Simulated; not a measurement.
# Cs2InAgCl6, PBE with spin-orbit coupling: a self-consistent calculation at fixed positions

Program: an electronic-structure code (development build), plane waves with its own PAW datasets. The cell is strained, with displaced atoms. It was generated, and needn't be a real material.

## Input

Lengths are in Å, energies in eV and positions fractional. Keys for the starting density, mixing and convergence are left out.

```yaml
crystal:
  lattice:
    - [-0.162046, 5.222205, 4.963237]
    - [4.880319, -0.17282, 4.974011]
    - [4.772546, 5.125206, -0.065047]
  atoms:
    - { symbol: Cs, position: [0.233769, 0.259876, 0.263194] }
    - { symbol: Cs, position: [0.739039, 0.728031, 0.749431] }
    - { symbol: In, position: [0.990546, 0.005005, 0.986144] }
    - { symbol: Ag, position: [0.501637, 0.521585, 0.478908] }
    - { symbol: Cl, position: [0.760327, 0.227882, 0.24961] }
    - { symbol: Cl, position: [0.226806, 0.772144, 0.238634] }
    - { symbol: Cl, position: [0.23721, 0.766476, 0.773555] }
    - { symbol: Cl, position: [0.775283, 0.24859, 0.750732] }
    - { symbol: Cl, position: [0.251741, 0.243428, 0.762611] }
    - { symbol: Cl, position: [0.744363, 0.755924, 0.263056] }
kpoints:
  mp_grid: { grid: [3, 3, 3], shift: [0.5, 0.5, 0.5] }
magnetization:
  noncollinear: true
  spin_orbit: true
scf:
  occupations: { method: fermi_dirac, width: 0.1053 }
hamiltonian:
  pseudopotentials: { kind: paw_fr }
  xc: pbe
basis:
  ecutwfc: 420
```

## Result

- Free energy: -31032.2114 eV per cell, -3103.2211 eV per atom (its zero depends on the PAW datasets)
- Energy extrapolated to zero smearing: -31032.2113 eV per cell
- Valence electrons: 92
- k-points at the start of the run: 14
- Spin: spinor wavefunctions, with every site's spin moment under 0.01 μB

Electrons near each atom are the smooth valence density's integral over a sphere (radii in Å: Cs 1.40, In 1.40, Ag 1.40, Cl 1.28). The spheres may overlap, only waves up to 11 Å⁻¹ are summed, and the values aren't ionic charges.

| Atom | Electrons |
|---|---|
| Cs 1 | 6.70 |
| Cs 2 | 6.71 |
| In 3 | 11.73 |
| Ag 4 | 18.01 |
| Cl 5 | 6.30 |
| Cl 6 | 6.26 |
| Cl 7 | 6.36 |
| Cl 8 | 6.30 |
| Cl 9 | 6.27 |
| Cl 10 | 6.33 |

Long-wave Fourier components of the smooth valence density, as its integral over the cell times exp(-iG·r), in electrons:

| h k l | d, Å | Re | Im |
|---|---|---|---|
| 0 1 0 | 5.937 | -4.36 | 1.85 |
| 1 0 0 | 5.926 | -3.40 | 0.79 |
| 0 0 1 | 5.777 | -5.12 | -1.35 |
| 1 1 1 | 5.678 | -1.44 | 1.35 |
| 1 0 1 | 5.254 | 25.9 | 1.15 |
| 1 1 0 | 5.000 | 25.6 | -4.16 |
| 0 1 1 | 4.902 | 25.9 | -0.08 |
| 1 -1 0 | 3.683 | 22.6 | 2.64 |
| 0 1 -1 | 3.650 | 21.7 | -3.24 |
| 2 1 1 | 3.595 | 22.0 | 3.04 |
| 1 0 -1 | 3.521 | 21.6 | -3.08 |
| 1 1 2 | 3.493 | 21.4 | 3.49 |
| 1 2 1 | 3.481 | 21.3 | -0.53 |
| 1 -1 1 | 3.192 | -5.16 | -2.27 |

This state isn't known to be the ground state.
